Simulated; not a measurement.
# Mg4La4, r2SCAN0: a self-consistent calculation at fixed positions

Program: an electronic-structure code (development build), plane waves with its own PAW datasets. The cell is strained, with displaced atoms. It was generated, and needn't be a real material.

## Input

Lengths are in Å, energies in eV and positions fractional. Keys for the starting density, mixing and convergence are left out.

```yaml
crystal:
  lattice:
    - [8.107825, 3.964807, -0.085421]
    - [0.055946, 7.817722, -0.150621]
    - [-0.005055, -0.075311, 4.119926]
  atoms:
    - { symbol: Mg, position: [0.99832, 0.022454, 0.047139] }
    - { symbol: Mg, position: [0.98522, 0.496214, 0.023581] }
    - { symbol: Mg, position: [0.495017, 0.261383, 0.042421] }
    - { symbol: Mg, position: [0.483202, 0.758396, 0.989266] }
    - { symbol: La, position: [0.252375, 0.084321, 0.486941] }
    - { symbol: La, position: [0.265747, 0.626862, 0.539294] }
    - { symbol: La, position: [0.752488, 0.406565, 0.491195] }
    - { symbol: La, position: [0.730185, 0.902126, 0.513501] }
kpoints:
  mp_grid: { grid: [1, 2, 3], shift: [0, 0, 0] }
magnetization:
  spin_polarized: false
scf:
  occupations: { method: fermi_dirac }
hamiltonian:
  pseudopotentials: { kind: paw }
  xc: r2scan0
basis:
  ecutwfc: 500
```

## Result

The hybrid ran on the mesh above. Its free energy and density were then corrected to a 3×3×5 mesh, by adding the change that an r2SCAN run showed between the two meshes.

- Free energy: -32763.6450 eV per cell, -4095.4556 eV per atom (its zero depends on the PAW datasets)
- Valence electrons: 84
- k-points at the start of the run: 4
- Spin: not polarised

Electrons near each atom are the smooth valence density's integral over a sphere (radii in Å: Mg 1.40, La 1.40). The spheres may overlap, only waves up to 11 Å⁻¹ are summed, and the values aren't ionic charges.

| Atom | Electrons |
|---|---|
| Mg 1 | 8.89 |
| Mg 2 | 8.85 |
| Mg 3 | 8.87 |
| Mg 4 | 8.97 |
| La 5 | 8.16 |
| La 6 | 8.13 |
| La 7 | 8.13 |
| La 8 | 8.10 |

Long-wave Fourier components of the smooth valence density, as its integral over the cell times exp(-iG·r), in electrons:

| h k l | d, Å | Re | Im |
|---|---|---|---|
| 1 0 0 | 8.079 | -2.09 | -0.34 |
| 1 1 0 | 7.073 | 2.01 | -5.27 |
| 0 1 0 | 6.996 | 1.06 | 0.54 |
| 2 1 0 | 4.464 | -1.96 | -6.45 |
| 1 -1 0 | 4.406 | -2.16 | 0.33 |
| 0 0 1 | 4.118 | 7.71 | -4.02 |
| 2 0 0 | 4.040 | 8.48 | 3.93 |
| 1 2 0 | 3.906 | 9.89 | -0.42 |
| 1 0 -1 | 3.672 | 0.17 | 1.69 |
| 1 0 1 | 3.666 | 1.83 | -2.46 |
| 1 1 -1 | 3.614 | -0.54 | 0.09 |
| 0 1 -1 | 3.600 | 3.12 | -0.44 |
| 2 2 0 | 3.537 | -4.15 | -0.60 |
| 1 1 1 | 3.506 | 0.36 | -0.78 |

This state isn't known to be the ground state.
